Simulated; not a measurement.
# RbF5OICs2, PBE: a self-consistent calculation at fixed positions

Program: an electronic-structure code (development build), plane waves with its own PAW datasets. The cell is a crystal's, with a point defect. It was generated, and needn't be a real material.

## Input

Lengths are in Å, energies in eV and positions fractional. Keys for the starting density, mixing and convergence are left out.

```yaml
crystal:
  lattice:
    - [-0.082465, 4.906797, 4.958502]
    - [4.945325, -0.106657, 4.982694]
    - [4.971929, 4.957593, -0.133261]
  atoms:
    - { symbol: Rb, position: [0.499538, 0.504209, 0.506129] }
    - { symbol: F, position: [0.752725, 0.243794, 0.221351] }
    - { symbol: O, position: [0.214981, 0.781371, 0.238915] }
    - { symbol: F, position: [0.227433, 0.770127, 0.773716] }
    - { symbol: F, position: [0.765514, 0.236846, 0.772523] }
    - { symbol: F, position: [0.252684, 0.21493, 0.768067] }
    - { symbol: F, position: [0.780339, 0.751682, 0.216741] }
    - { symbol: I, position: [0.008644, 0.994394, 0.009378] }
    - { symbol: Cs, position: [0.260063, 0.259112, 0.231709] }
    - { symbol: Cs, position: [0.751677, 0.729596, 0.765372] }
kpoints:
  mp_grid: { grid: [3, 3, 3], shift: [0.0, 0.0, 0.5] }
magnetization:
  spin_polarized: false
scf:
  occupations: { method: fermi_dirac, width: 0.0143 }
  lower_state_search: "off"
hamiltonian:
  pseudopotentials: { kind: paw }
  xc: pbe
basis:
  ecutwfc: 420
```

## Result

- Free energy: -26733.0789 eV per cell, -2673.3079 eV per atom (its zero depends on the PAW datasets)
- Energy extrapolated to zero smearing: -26733.0741 eV per cell
- Valence electrons: 85
- k-points at the start of the run: 14
- Spin: not polarised

Electrons near each atom are the smooth valence density's integral over a sphere (radii in Å: Rb 1.40, F 0.96, O 0.95, I 1.40, Cs 1.40). The spheres may overlap, only waves up to 11 Å⁻¹ are summed, and the values aren't ionic charges.

| Atom | Electrons |
|---|---|
| Rb 1 | 7.50 |
| F 2 | 6.62 |
| O 3 | 5.41 |
| F 4 | 6.62 |
| F 5 | 6.63 |
| F 6 | 6.62 |
| F 7 | 6.62 |
| I 8 | 14.65 |
| Cs 9 | 6.67 |
| Cs 10 | 6.67 |

Long-wave Fourier components of the smooth valence density, as its integral over the cell times exp(-iG·r), in electrons:

| h k l | d, Å | Re | Im |
|---|---|---|---|
| 0 0 1 | 5.862 | 14.1 | 0.51 |
| 0 1 0 | 5.821 | 10.2 | -0.33 |
| 1 0 0 | 5.784 | 10.8 | 0.29 |
| 1 1 1 | 5.658 | 11.5 | 0.38 |
| 1 1 0 | 5.034 | 20.7 | -0.13 |
| 0 1 1 | 4.999 | 20.7 | 0.01 |
| 1 0 1 | 4.983 | 22.6 | -1.20 |
| 0 1 -1 | 3.599 | 14.0 | -0.04 |
| 1 0 -1 | 3.587 | 12.2 | 2.13 |
| 1 -1 0 | 3.550 | 13.7 | -6.10 |
| 1 2 1 | 3.509 | 11.5 | -3.23 |
| 1 1 2 | 3.509 | 13.8 | -0.36 |
| 2 1 1 | 3.487 | 13.2 | -0.22 |
| 1 1 -1 | 3.073 | 3.04 | -0.52 |

This state isn't known to be the ground state.
